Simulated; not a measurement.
# K2NiO2, a composed functional: a self-consistent calculation at fixed positions

Program: an electronic-structure code (development build), plane waves with its own PAW datasets. The cell is strained, with displaced atoms. It was generated, and needn't be a real material.

## Input

Lengths are in Å, energies in eV and positions fractional. Keys for the starting density, mixing and convergence are left out.

```yaml
crystal:
  lattice:
    - [-0.034211, 3.965382, -0.018969]
    - [4.00291, -0.034211, 0.014019]
    - [1.961583, 1.996389, -6.511594]
  atoms:
    - { symbol: K, position: [0.666528, 0.662423, 0.687166] }
    - { symbol: K, position: [0.347577, 0.344654, 0.318166] }
    - { symbol: Ni, position: [0.982842, 0.007248, 0.008113], spin: 2.0 }
    - { symbol: O, position: [0.861149, 0.862958, 0.260279] }
    - { symbol: O, position: [0.130148, 0.121451, 0.738571] }
kpoints:
  mp_grid: { grid: [3, 3, 2], shift: [0, 0, 0] }
magnetization:
  spin_polarized: true
scf:
  occupations: { method: fermi_dirac, width: 0.0558 }
hamiltonian:
  pseudopotentials: { kind: paw }
  xc: { preset: r2scan0, exx: 0.214 }
basis:
  ecutwfc: 500
```

## Result

The hybrid ran on the mesh above. Its free energy and density were then corrected to a 5×5×3 mesh, by adding the change that an r2SCAN run showed between the two meshes.

- Free energy: -10065.7997 eV per cell, -2013.1599 eV per atom (its zero depends on the PAW datasets)
- Valence electrons: 48
- k-points at the start of the run: 10
- Spin: collinear
- Total spin moment of the cell: about 2.0 μB

Electrons near each atom are the smooth valence density's integral over a sphere (radii in Å: K 1.40, Ni 1.38, O 0.95). The spheres may overlap, only waves up to 11 Å⁻¹ are summed, and the values aren't ionic charges. The spin moments are the program's own, from other spheres that don't overlap.

| Atom | Electrons | Spin moment, μB |
|---|---|---|
| K 1 | 7.85 | 0.00 |
| K 2 | 7.85 | 0.00 |
| Ni 3 | 18.54 | 1.44 |
| O 4 | 5.74 | 0.26 |
| O 5 | 5.65 | 0.24 |

Long-wave Fourier components of the smooth valence density, as its integral over the cell times exp(-iG·r), in electrons:

| h k l | d, Å | Re | Im |
|---|---|---|---|
| 0 0 1 | 6.509 | 9.74 | -0.71 |
| 0 1 0 | 3.833 | 15.4 | -0.19 |
| 0 1 1 | 3.818 | 15.1 | -0.79 |
| 1 0 1 | 3.803 | 15.3 | 1.49 |
| 1 0 0 | 3.783 | 15.1 | 2.06 |
| 0 0 2 | 3.254 | -3.18 | -1.27 |
| 0 1 -1 | 2.952 | 16.2 | -0.29 |
| 1 0 2 | 2.941 | 16.2 | -0.92 |
| 0 1 2 | 2.932 | 15.9 | -2.89 |
| 1 0 -1 | 2.913 | 15.7 | 1.67 |
| 1 -1 0 | 2.841 | 31.2 | 1.59 |
| 1 1 1 | 2.793 | 30.9 | 0.06 |
| 1 -1 1 | 2.615 | 8.56 | 1.41 |
| 1 -1 -1 | 2.593 | 7.75 | 2.57 |

This state isn't known to be the ground state.
